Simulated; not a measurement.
# SLi2, a composed functional: a self-consistent calculation at fixed positions

Program: an electronic-structure code (development build), plane waves with its own PAW datasets. The cell is a known structure type with other elements put in, then strained and with its atoms displaced. It was generated, and needn't be a real material.

## Input

Lengths are in Å, energies in eV and positions fractional. Keys for the starting density, mixing and convergence are left out.

```yaml
crystal:
  lattice:
    - [0.03335, 2.855907, 3.030649]
    - [2.950238, -0.017878, 3.081876]
    - [3.002186, 2.959083, -0.069826]
  atoms:
    - { symbol: S, position: [0.99232, 0.975535, 0.037499] }
    - { symbol: Li, position: [0.231828, 0.324744, 0.236937] }
    - { symbol: Li, position: [0.738764, 0.739506, 0.782988] }
kpoints:
  mp_grid: { grid: [3, 3, 3], shift: [0, 0, 0] }
magnetization:
  spin_polarized: false
scf:
  occupations: { method: fermi_dirac }
hamiltonian:
  pseudopotentials: { kind: paw }
  xc: { exchange: pbe, correlation: pbe, exx: { coeff: 0.352 } }
basis:
  ecutwfc: 420
```

## Result

The hybrid ran on the mesh above. Its free energy and density were then corrected to a 5×5×5 mesh, by adding the change that a PBE run showed between the two meshes.

- Free energy: -1316.8119 eV per cell, -438.9373 eV per atom (its zero depends on the PAW datasets)
- Valence electrons: 12
- k-points at the start of the run: 14
- Spin: not polarised

Electrons near each atom are the smooth valence density's integral over a sphere (radii in Å: S 1.32, Li 1.40). The spheres may overlap, only waves up to 11 Å⁻¹ are summed, and the values aren't ionic charges.

| Atom | Electrons |
|---|---|
| S 1 | 5.37 |
| Li 2 | 2.77 |
| Li 3 | 2.66 |

Long-wave Fourier components of the smooth valence density, as its integral over the cell times exp(-iG·r), in electrons:

| h k l | d, Å | Re | Im |
|---|---|---|---|
| 0 0 1 | 3.535 | 3.97 | -0.86 |
| 0 1 0 | 3.452 | 2.31 | 0.77 |
| 1 1 1 | 3.429 | 3.73 | -0.17 |
| 1 0 0 | 3.374 | 3.34 | 0.16 |
| 1 1 0 | 3.089 | -0.80 | 0.99 |
| 0 1 1 | 2.959 | -0.89 | 0.75 |
| 1 0 1 | 2.914 | -1.09 | -0.59 |
| 0 1 -1 | 2.163 | 3.78 | 0.00 |
| 1 0 -1 | 2.142 | 4.03 | 0.76 |
| 1 2 1 | 2.131 | 3.64 | -0.93 |
| 1 1 2 | 2.107 | 3.93 | -0.97 |
| 2 1 1 | 2.078 | 3.93 | -0.23 |
| 1 -1 0 | 2.047 | 3.56 | 0.74 |
| 1 1 -1 | 1.875 | -0.70 | 0.27 |

This state isn't known to be the ground state.
